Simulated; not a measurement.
# RuNaO2, r2SCAN +U with spin-orbit coupling: a self-consistent calculation at fixed positions

Program: an electronic-structure code (development build), plane waves with its own PAW datasets. The cell is strained, with displaced atoms. It was generated, and needn't be a real material.

## Input

Lengths are in Å, energies in eV and positions fractional. Keys for the starting density, mixing and convergence are left out.

```yaml
crystal:
  lattice:
    - [1.519772, 2.636342, 0.013353]
    - [-1.524884, 2.639294, 0.002492]
    - [0.021486, -1.74188, 5.534939]
  atoms:
    - { symbol: Ru, position: [0.460008, 0.473998, 0.47583], spin: 2, spin_axis: [0.0037, -0.30019, 0.95387] }
    - { symbol: Na, position: [0.969322, 0.026438, 0.011683] }
    - { symbol: O, position: [0.246728, 0.24028, 0.710313] }
    - { symbol: O, position: [0.826371, 0.766, 0.296729] }
kpoints:
  mp_grid: { grid: [7, 7, 3], shift: [0.0, 0.5, 0.0] }
magnetization:
  noncollinear: true
  spin_orbit: true
scf:
  occupations: { method: methfessel_paxton, width: 0.016 }
hamiltonian:
  pseudopotentials: { kind: paw_fr }
  xc: r2scan
  hubbard:
    projectors: all-electron-ortho-atomic
    sites: [{ species: Ru, l: d, u: 3.83, j: 0.43 }]
basis:
  ecutwfc: 500
```

## Result

- Free energy: -8506.8231 eV per cell, -2126.7058 eV per atom (its zero depends on the PAW datasets)
- Energy extrapolated to zero smearing: -8506.8231 eV per cell
- Valence electrons: 37
- k-points at the start of the run: 147
- Spin: spinor wavefunctions
- Total spin moment of the cell: about (0.0, -0.3, 0.9) μB

Electrons near each atom are the smooth valence density's integral over a sphere (radii in Å: Ru 1.40, Na 1.40, O 0.95). The spheres may overlap, only waves up to 11 Å⁻¹ are summed, and the values aren't ionic charges. The spin moments are the program's own, under a smooth weight round each atom that overlaps its neighbours', so an atom can show some of a neighbour's spin and they needn't add up to the total.

| Atom | Electrons | Spin moment (x, y, z), μB |
|---|---|---|
| Ru 1 | 15.55 | 0.01, -0.23, 0.70 |
| Na 2 | 8.50 | 0.00, 0.00, 0.01 |
| O 3 | 5.68 | 0.00, -0.04, 0.10 |
| O 4 | 5.87 | 0.00, -0.06, 0.18 |

Eigenvalues of the Hubbard occupation matrices (spin and orbital together):

- Ru 1 4d: 0.17 0.33 0.35 0.36 0.37 0.98 0.98 0.98 0.99 1.00

Long-wave Fourier components of the smooth valence density, as the integral over the cell of the density times exp(-iG·r), in electrons:

| h k l | d, Å | Re | Im |
|---|---|---|---|
| 0 0 1 | 5.540 | -8.31 | -2.49 |
| 0 0 2 | 2.770 | 7.43 | 2.05 |
| 1 0 0 | 2.606 | 0.03 | -1.29 |
| 0 1 0 | 2.605 | -1.39 | -2.39 |
| 1 1 -1 | 2.603 | -2.32 | -1.42 |
| 1 1 0 | 2.518 | 6.27 | 5.29 |
| 0 1 -1 | 2.518 | 6.45 | -0.49 |
| 1 0 -1 | 2.505 | 6.21 | 4.06 |
| 1 0 1 | 2.234 | 18.0 | 1.88 |
| 0 1 1 | 2.225 | 18.5 | 0.48 |
| 1 1 -2 | 2.221 | 19.1 | 0.34 |
| 1 1 1 | 2.072 | 3.67 | -4.55 |
| 0 1 -2 | 2.070 | 2.10 | 0.79 |
| 1 0 -2 | 2.056 | 0.79 | 1.76 |

This state isn't known to be the ground state.
